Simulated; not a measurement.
# Pb9Sr3, PBE: a self-consistent calculation at fixed positions

Program: an electronic-structure code (development build), plane waves with its own PAW datasets. The cell is a slab in vacuum. It was generated, and needn't be a real material.

## Input

Lengths are in Å, energies in eV and positions fractional. Keys for the starting density, mixing and convergence are left out.

```yaml
crystal:
  lattice:
    - [4.960769, 0.0, 0.0]
    - [0.06402, -4.958322, 0.0]
    - [0.0, 0.0, 27.464036]
  atoms:
    - { symbol: Pb, position: [0.503495, 0.466163, 0.136118] }
    - { symbol: Pb, position: [0.51097, 0.517733, 0.313432] }
    - { symbol: Pb, position: [0.500332, 0.48939, 0.494847] }
    - { symbol: Pb, position: [0.490752, 0.016934, 0.045754] }
    - { symbol: Pb, position: [0.513488, 0.910097, 0.220212] }
    - { symbol: Pb, position: [0.486868, 0.068838, 0.411767] }
    - { symbol: Pb, position: [0.993136, 0.487211, 0.045523] }
    - { symbol: Pb, position: [0.991174, 0.52406, 0.229611] }
    - { symbol: Pb, position: [0.981039, 0.48213, 0.399481] }
    - { symbol: Sr, position: [0.940393, 0.977271, 0.127897] }
    - { symbol: Sr, position: [0.031902, 0.962548, 0.323368] }
    - { symbol: Sr, position: [0.958216, 0.027193, 0.489337] }
kpoints:
  mp_grid: { grid: [4, 4, 1], shift: [0.0, 0.0, 0.0] }
magnetization:
  spin_polarized: false
scf:
  occupations: { method: fermi_dirac }
  lower_state_search: "off"
hamiltonian:
  pseudopotentials: { kind: paw }
  xc: pbe
basis:
  ecutwfc: 420
```

## Result

- Free energy: -117791.6228 eV per cell, -9815.9686 eV per atom (its zero depends on the PAW datasets)
- Energy extrapolated to zero smearing: -117791.5056 eV per cell
- Valence electrons: 156
- k-points at the start of the run: 10
- Spin: not polarised

Electrons near each atom are the smooth valence density's integral over a sphere (radii in Å: Pb 1.40, Sr 1.40). The spheres may overlap, only waves up to 11 Å⁻¹ are summed, and the values aren't ionic charges.

| Atom | Electrons |
|---|---|
| Pb 1 | 12.05 |
| Pb 2 | 12.06 |
| Pb 3 | 12.05 |
| Pb 4 | 11.97 |
| Pb 5 | 12.05 |
| Pb 6 | 12.09 |
| Pb 7 | 11.97 |
| Pb 8 | 12.04 |
| Pb 9 | 12.07 |
| Sr 10 | 8.11 |
| Sr 11 | 8.10 |
| Sr 12 | 8.06 |

Long-wave Fourier components of the smooth valence density, as its integral over the cell times exp(-iG·r), in electrons:

| h k l | d, Å | Re | Im |
|---|---|---|---|
| 0 0 1 | 27.464 | -9.55 | -91.1 |
| 0 0 2 | 13.732 | 12.7 | -1.48 |
| 0 0 3 | 9.155 | -7.90 | -31.5 |
| 0 0 4 | 6.866 | 9.87 | -3.50 |
| 0 0 5 | 5.493 | -3.09 | -20.8 |
| 1 0 0 | 4.960 | -12.2 | 5.78 |
| 0 1 0 | 4.958 | -13.9 | -0.68 |
| 1 0 1 | 4.881 | 5.91 | 6.46 |
| 1 0 -1 | 4.881 | -0.73 | -5.92 |
| 0 1 1 | 4.879 | 8.68 | 13.3 |
| 0 1 -1 | 4.879 | -1.46 | -5.17 |
| 1 0 2 | 4.665 | 1.64 | 4.38 |
| 1 0 -2 | 4.665 | -4.46 | -3.49 |
| 0 1 2 | 4.664 | 6.71 | -14.5 |

This state isn't known to be the ground state.
